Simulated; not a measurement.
# TeK2Cl6Br, a composed functional: a self-consistent calculation at fixed positions

Program: an electronic-structure code (development build), plane waves with its own PAW datasets. The cell is a crystal's, with a point defect. It was generated, and needn't be a real material.

## Input

Lengths are in Å, energies in eV and positions fractional. Keys for the starting density, mixing and convergence are left out.

```yaml
crystal:
  lattice:
    - [-0.090354, 7.594035, 0.047813]
    - [7.617329, -0.090354, 0.02556]
    - [3.745414, 3.718031, -5.36465]
  atoms:
    - { symbol: Te, position: [0.004973, 0.006554, 0.97944] }
    - { symbol: K, position: [0.24392, 0.762039, 0.483102] }
    - { symbol: K, position: [0.784819, 0.278138, 0.464876] }
    - { symbol: Cl, position: [0.246853, 0.237681, 0.51311] }
    - { symbol: Cl, position: [0.77223, 0.753983, 0.481845] }
    - { symbol: Cl, position: [0.261578, 0.261412, 0.001269] }
    - { symbol: Cl, position: [0.264645, 0.750951, 0.971153] }
    - { symbol: Cl, position: [0.743501, 0.754744, 0.985098] }
    - { symbol: Cl, position: [0.744132, 0.254818, 0.999043] }
    - { symbol: Br, position: [0.338526, 0.446707, 0.134293] }
kpoints:
  mp_grid: { grid: [3, 3, 4], shift: [0.5, 0.0, 0.5] }
magnetization:
  spin_polarized: false
scf:
  occupations: { method: gaussian, width: 0.2539 }
  lower_state_search: "off"
hamiltonian:
  pseudopotentials: { kind: paw }
  xc: { exchange: r2scan, correlation: pbe }
basis:
  ecutwfc: 500
```

## Result

- Free energy: -19380.3798 eV per cell, -1938.0380 eV per atom (its zero depends on the PAW datasets)
- Energy extrapolated to zero smearing: -19380.3106 eV per cell
- Valence electrons: 83
- k-points at the start of the run: 18
- Spin: not polarised

Electrons near each atom are the smooth valence density's integral over a sphere (radii in Å: Te 1.40, K 1.40, Cl 1.28, Br 1.40). The spheres may overlap, only waves up to 11 Å⁻¹ are summed, and the values aren't ionic charges.

| Atom | Electrons |
|---|---|
| Te 1 | 13.76 |
| K 2 | 7.77 |
| K 3 | 7.77 |
| Cl 4 | 6.39 |
| Cl 5 | 6.18 |
| Cl 6 | 6.25 |
| Cl 7 | 6.27 |
| Cl 8 | 6.18 |
| Cl 9 | 6.17 |
| Br 10 | 6.43 |

Long-wave Fourier components of the smooth valence density, as its integral over the cell times exp(-iG·r), in electrons:

| h k l | d, Å | Re | Im |
|---|---|---|---|
| 1 0 0 | 6.249 | 12.1 | -5.03 |
| 0 1 0 | 6.245 | 7.80 | -2.16 |
| 0 1 1 | 6.204 | 7.07 | 3.69 |
| 1 0 1 | 6.175 | 6.16 | 0.28 |
| 1 -1 0 | 5.442 | 14.4 | 2.37 |
| 0 0 1 | 5.401 | 13.9 | -3.13 |
| 1 1 1 | 5.314 | 14.9 | 4.53 |
| 1 -1 -1 | 3.841 | 13.8 | 2.84 |
| 1 -1 1 | 3.825 | 17.3 | 3.84 |
| 1 1 0 | 3.814 | 14.1 | 0.91 |
| 0 2 1 | 3.808 | 17.5 | -0.61 |
| 2 0 1 | 3.796 | 14.8 | 2.61 |
| 1 1 2 | 3.762 | 17.0 | 3.11 |
| 2 -1 0 | 3.277 | 9.32 | -3.43 |

This state isn't known to be the ground state.
